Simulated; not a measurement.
# Cd2Si2O8Ag4, r2SCAN: a self-consistent calculation at fixed positions

Program: an electronic-structure code (development build), plane waves with its own PAW datasets. The cell is a known structure type with other elements put in, at an estimated volume. It was generated, and needn't be a real material.

## Input

Lengths are in Å, energies in eV and positions fractional. Keys for the starting density, mixing and convergence are left out.

```yaml
crystal:
  lattice:
    - [7.189666, 0.0, 0.0]
    - [0.0, 5.667331, 0.0]
    - [0.042716, 0.0, 5.587982]
  atoms:
    - { symbol: Cd, position: [0.0, 0.192, 0.001] }
    - { symbol: Cd, position: [0.5, 0.808, 0.501] }
    - { symbol: Si, position: [0.252, 0.698, 0.022] }
    - { symbol: Si, position: [0.752, 0.302, 0.522] }
    - { symbol: O, position: [0.712, 0.587, 0.429] }
    - { symbol: O, position: [0.212, 0.413, 0.929] }
    - { symbol: Ag, position: [0.5, 0.198, 0.001] }
    - { symbol: Ag, position: [0.0, 0.802, 0.501] }
    - { symbol: O, position: [0.299, 0.705, 0.303] }
    - { symbol: O, position: [0.799, 0.295, 0.803] }
    - { symbol: Ag, position: [0.75, 0.7, 0.0] }
    - { symbol: Ag, position: [0.25, 0.3, 0.5] }
    - { symbol: O, position: [0.95, 0.212, 0.352] }
    - { symbol: O, position: [0.45, 0.788, 0.852] }
    - { symbol: O, position: [0.566, 0.15, 0.44] }
    - { symbol: O, position: [0.066, 0.85, 0.94] }
kpoints:
  mp_grid: { grid: [3, 3, 3], shift: [0.5, 0.5, 0.0] }
magnetization:
  spin_polarized: false
scf:
  occupations: { method: fermi_dirac }
  lower_state_search: "off"
hamiltonian:
  pseudopotentials: { kind: paw }
  xc: r2scan
basis:
  ecutwfc: 500
```

## Result

- Free energy: -52778.9006 eV per cell, -3298.6813 eV per atom (its zero depends on the PAW datasets)
- Energy extrapolated to zero smearing: -52778.8999 eV per cell
- Valence electrons: 172
- k-points at the start of the run: 10
- Spin: not polarised

Electrons near each atom are the smooth valence density's integral over a sphere (radii in Å: Cd 1.40, Si 1.40, O 0.95, Ag 1.40). The spheres may overlap, only waves up to 11 Å⁻¹ are summed, and the values aren't ionic charges.

| Atom | Electrons |
|---|---|
| Cd 1 | 19.45 |
| Cd 2 | 19.45 |
| Si 3 | 6.29 |
| Si 4 | 6.29 |
| O 5 | 5.79 |
| O 6 | 5.79 |
| Ag 7 | 17.84 |
| Ag 8 | 17.84 |
| O 9 | 5.90 |
| O 10 | 5.90 |
| Ag 11 | 17.84 |
| Ag 12 | 17.84 |
| O 13 | 5.76 |
| O 14 | 5.76 |
| O 15 | 5.82 |
| O 16 | 5.82 |

Long-wave Fourier components of the smooth valence density, as its integral over the cell times exp(-iG·r), in electrons:

| h k l | d, Å | Re | Im |
|---|---|---|---|
| 0 1 0 | 5.667 | 7.71 | 0.00 |
| 1 1 0 | 4.451 | -14.7 | -7.52 |
| 1 -1 0 | 4.451 | 14.7 | 7.52 |
| 1 0 1 | 4.428 | 6.43 | 14.6 |
| 1 0 -1 | 4.396 | 9.28 | 15.4 |
| 0 1 1 | 3.979 | 0.67 | -20.2 |
| 0 1 -1 | 3.979 | -0.67 | -20.2 |
| 2 0 0 | 3.595 | 24.9 | -0.27 |
| 1 1 1 | 3.490 | 3.61 | -5.34 |
| 1 -1 1 | 3.490 | 3.61 | -5.34 |
| 1 1 -1 | 3.473 | 2.55 | -2.29 |
| 1 -1 -1 | 3.473 | 2.55 | -2.29 |
| 2 1 0 | 3.036 | 40.8 | -0.60 |
| 2 -1 0 | 3.036 | 40.8 | -0.60 |

This state isn't known to be the ground state.
